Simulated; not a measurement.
# Sb4Na6, a composed functional: a self-consistent calculation at fixed positions

Program: an electronic-structure code (development build), plane waves with its own PAW datasets. The cell is a known structure type with other elements put in, at an estimated volume. It was generated, and needn't be a real material.

## Input

Lengths are in Å, energies in eV and positions fractional. Keys for the starting density, mixing and convergence are left out.

```yaml
crystal:
  lattice:
    - [4.358299, 4.463256, 0.0]
    - [4.358299, -4.463256, 0.0]
    - [2.302071, 0.0, -8.467183]
  atoms:
    - { symbol: Sb, position: [0.8777, 0.31344, 0.8396] }
    - { symbol: Sb, position: [0.68656, 0.1223, 0.6604] }
    - { symbol: Sb, position: [0.1223, 0.68656, 0.1604] }
    - { symbol: Sb, position: [0.31344, 0.8777, 0.3396] }
    - { symbol: Na, position: [0.75921, 0.66429, 0.51484] }
    - { symbol: Na, position: [0.33571, 0.24079, 0.98516] }
    - { symbol: Na, position: [0.24079, 0.33571, 0.48516] }
    - { symbol: Na, position: [0.66429, 0.75921, 0.01484] }
    - { symbol: Na, position: [0.16063, 0.83937, 0.75] }
    - { symbol: Na, position: [0.83937, 0.16063, 0.25] }
kpoints:
  mp_grid: { grid: [2, 2, 1], shift: [0, 0, 0] }
magnetization:
  spin_polarized: false
scf:
  occupations: { method: fermi_dirac }
hamiltonian:
  pseudopotentials: { kind: paw }
  xc:
    exchange: pbe
    correlation: pbe
    exx: { coeff: 0.319, omega: 0.311 }
basis:
  ecutwfc: 420
```

## Result

The hybrid ran on the mesh above. Its free energy and density were then corrected to a 3×3×2 mesh, by adding the change that a PBE run showed between the two meshes.

- Free energy: -34882.3359 eV per cell, -3488.2336 eV per atom (its zero depends on the PAW datasets)
- Valence electrons: 114
- k-points at the start of the run: 3
- Spin: not polarised

Electrons near each atom are the smooth valence density's integral over a sphere (radii in Å: Sb 1.40, Na 1.40). The spheres may overlap, only waves up to 11 Å⁻¹ are summed, and the values aren't ionic charges.

| Atom | Electrons |
|---|---|
| Sb 1 | 13.14 |
| Sb 2 | 13.14 |
| Sb 3 | 13.14 |
| Sb 4 | 13.14 |
| Na 5 | 8.18 |
| Na 6 | 8.18 |
| Na 7 | 8.18 |
| Na 8 | 8.18 |
| Na 9 | 8.16 |
| Na 10 | 8.16 |

Long-wave Fourier components of the smooth valence density, as its integral over the cell times exp(-iG·r), in electrons:

| h k l | d, Å | Re | Im |
|---|---|---|---|
| 0 1 0 | 6.122 | 9.90 | 0.00 |
| 1 0 0 | 6.122 | 9.90 | 0.00 |
| 0 1 1 | 5.483 | 15.3 | 0.00 |
| 1 0 1 | 5.483 | -15.3 | 0.00 |
| 0 1 -1 | 4.564 | -24.5 | 0.00 |
| 1 0 -1 | 4.564 | 24.5 | 0.00 |
| 1 -1 0 | 4.463 | -23.9 | 0.00 |
| 0 0 2 | 4.234 | -4.93 | 0.00 |
| 1 1 0 | 4.206 | 4.58 | 0.00 |
| 1 -1 1 | 3.948 | 0.43 | 0.00 |
| 1 -1 -1 | 3.948 | -0.43 | 0.00 |
| 0 1 2 | 3.842 | -7.78 | 0.00 |
| 1 0 2 | 3.842 | -7.78 | 0.00 |
| 1 1 2 | 3.474 | -12.8 | 0.00 |

This state isn't known to be the ground state.
